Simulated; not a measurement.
# F4Sc4Br4, a composed functional: a self-consistent calculation at fixed positions

Program: an electronic-structure code (development build), plane waves with its own PAW datasets. The cell is disordered. It was generated, and needn't be a real material.

## Input

Lengths are in Å, energies in eV and positions fractional. Keys for the starting density, mixing and convergence are left out.

```yaml
crystal:
  lattice:
    - [6.016828, -0.038849, -0.360359]
    - [-0.955378, 5.28013, -1.822103]
    - [-0.098013, 0.218515, 7.625403]
  atoms:
    - { symbol: F, position: [0.996217, 0.792308, 0.200213] }
    - { symbol: F, position: [0.936167, 0.000897, 0.421426] }
    - { symbol: F, position: [0.613005, 0.70322, 0.361168] }
    - { symbol: F, position: [0.831341, 0.693986, 0.841664] }
    - { symbol: Sc, position: [0.812935, 0.348124, 0.189717] }
    - { symbol: Sc, position: [0.298694, 0.180456, 0.263625] }
    - { symbol: Sc, position: [0.611291, 0.255576, 0.659837] }
    - { symbol: Sc, position: [0.182123, 0.523251, 0.935483] }
    - { symbol: Br, position: [0.647018, 0.793415, 0.092331] }
    - { symbol: Br, position: [0.126694, 0.973113, 0.823277] }
    - { symbol: Br, position: [0.249171, 0.7258, 0.401246] }
    - { symbol: Br, position: [0.486778, 0.762915, 0.721576] }
kpoints:
  mp_grid: { grid: [3, 4, 3], shift: [0.0, 0.0, 0.5] }
magnetization:
  spin_polarized: false
scf:
  occupations: { method: fermi_dirac }
  lower_state_search: "off"
hamiltonian:
  pseudopotentials: { kind: paw }
  xc: { exchange: r2scan, correlation: pbe }
basis:
  ecutwfc: 500
```

## Result

- Free energy: -22966.3353 eV per cell, -1913.8613 eV per atom (its zero depends on the PAW datasets)
- Energy extrapolated to zero smearing: -22966.1760 eV per cell
- Valence electrons: 100
- k-points at the start of the run: 19
- Spin: not polarised

Electrons near each atom are the smooth valence density's integral over a sphere (radii in Å: F 0.96, Sc 1.40, Br 1.40). The spheres may overlap, only waves up to 11 Å⁻¹ are summed, and the values aren't ionic charges.

| Atom | Electrons |
|---|---|
| F 1 | 6.76 |
| F 2 | 6.67 |
| F 3 | 6.71 |
| F 4 | 6.75 |
| Sc 5 | 9.20 |
| Sc 6 | 9.19 |
| Sc 7 | 9.14 |
| Sc 8 | 9.19 |
| Br 9 | 6.17 |
| Br 10 | 6.14 |
| Br 11 | 6.16 |
| Br 12 | 6.21 |

Long-wave Fourier components of the smooth valence density, as its integral over the cell times exp(-iG·r), in electrons:

| h k l | d, Å | Re | Im |
|---|---|---|---|
| 0 0 1 | 7.238 | 3.54 | -11.4 |
| 1 0 0 | 5.908 | 3.52 | 4.63 |
| 0 1 0 | 5.325 | 0.22 | 12.7 |
| 0 1 -1 | 5.106 | -8.91 | 7.42 |
| 1 0 -1 | 4.886 | 9.19 | 4.71 |
| 1 -1 0 | 4.379 | 6.14 | -6.49 |
| 1 0 1 | 4.320 | 9.37 | -9.25 |
| 1 -1 1 | 4.046 | -4.38 | -6.13 |
| 0 1 1 | 3.770 | -11.7 | 0.64 |
| 1 1 -1 | 3.704 | -6.78 | 0.34 |
| 1 1 0 | 3.635 | 1.55 | 1.90 |
| 0 0 2 | 3.619 | -18.1 | 9.86 |
| 0 1 -2 | 3.544 | 12.8 | 4.56 |
| 1 -1 -1 | 3.505 | -3.30 | 6.51 |

This state isn't known to be the ground state.
